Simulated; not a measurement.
# Rh3Ho3In3, r2SCAN: a self-consistent calculation at fixed positions

Program: an electronic-structure code (development build), plane waves with its own PAW datasets. The cell is disordered. It was generated, and needn't be a real material.

## Input

Lengths are in Å, energies in eV and positions fractional. Keys for the starting density, mixing and convergence are left out.

```yaml
crystal:
  lattice:
    - [5.311284, -0.082792, 0.60562]
    - [-0.474603, 6.092866, 0.420705]
    - [0.122638, 0.61722, 5.907498]
  atoms:
    - { symbol: Rh, position: [0.564776, 0.06557, 0.200243] }
    - { symbol: Rh, position: [0.664413, 0.319379, 0.488513] }
    - { symbol: Ho, position: [0.925488, 0.779482, 0.356933] }
    - { symbol: Ho, position: [0.383033, 0.771536, 0.643982] }
    - { symbol: Ho, position: [0.434891, 0.609668, 0.166232] }
    - { symbol: In, position: [0.386367, 0.294308, 0.867235] }
    - { symbol: In, position: [0.010544, 0.996038, 0.881367] }
    - { symbol: In, position: [0.998926, 0.300897, 0.155333] }
    - { symbol: Rh, position: [0.871384, 0.59286, 0.837503] }
kpoints:
  mp_grid: { grid: [4, 3, 3], shift: [0.5, 0.5, 0.0] }
magnetization:
  spin_polarized: false
scf:
  occupations: { method: fermi_dirac }
hamiltonian:
  pseudopotentials: { kind: paw }
  xc: r2scan
basis:
  ecutwfc: 500
```

## Result

- Free energy: -70064.9931 eV per cell, -7784.9992 eV per atom (its zero depends on the PAW datasets)
- Energy extrapolated to zero smearing: -70064.4173 eV per cell
- Valence electrons: 153
- k-points at the start of the run: 18
- Spin: not polarised

Electrons near each atom are the smooth valence density's integral over a sphere (radii in Å: Rh 1.40, Ho 1.40, In 1.40). The spheres may overlap, only waves up to 11 Å⁻¹ are summed, and the values aren't ionic charges.

| Atom | Electrons |
|---|---|
| Rh 1 | 16.41 |
| Rh 2 | 16.35 |
| Ho 3 | 19.10 |
| Ho 4 | 19.08 |
| Ho 5 | 19.16 |
| In 6 | 11.95 |
| In 7 | 11.75 |
| In 8 | 11.97 |
| Rh 9 | 16.35 |

Long-wave Fourier components of the smooth valence density, as its integral over the cell times exp(-iG·r), in electrons:

| h k l | d, Å | Re | Im |
|---|---|---|---|
| 0 1 0 | 6.000 | -8.95 | 15.6 |
| 0 0 1 | 5.789 | 5.63 | -11.8 |
| 1 0 0 | 5.268 | -11.2 | 10.3 |
| 0 1 1 | 4.610 | -6.94 | -15.6 |
| 1 0 1 | 4.221 | 17.9 | -5.23 |
| 1 -1 0 | 4.193 | -3.77 | -9.22 |
| 0 1 -1 | 3.830 | 1.77 | -7.60 |
| 1 1 0 | 3.760 | 13.2 | 4.72 |
| 1 0 -1 | 3.637 | -4.98 | -14.7 |
| 1 1 1 | 3.530 | 2.08 | -3.00 |
| 1 -1 -1 | 3.412 | 1.46 | 11.0 |
| 1 -1 1 | 3.380 | 30.3 | 13.9 |
| 0 2 0 | 3.000 | -23.4 | -5.34 |
| 0 0 2 | 2.895 | -18.3 | 1.06 |

This state isn't known to be the ground state.
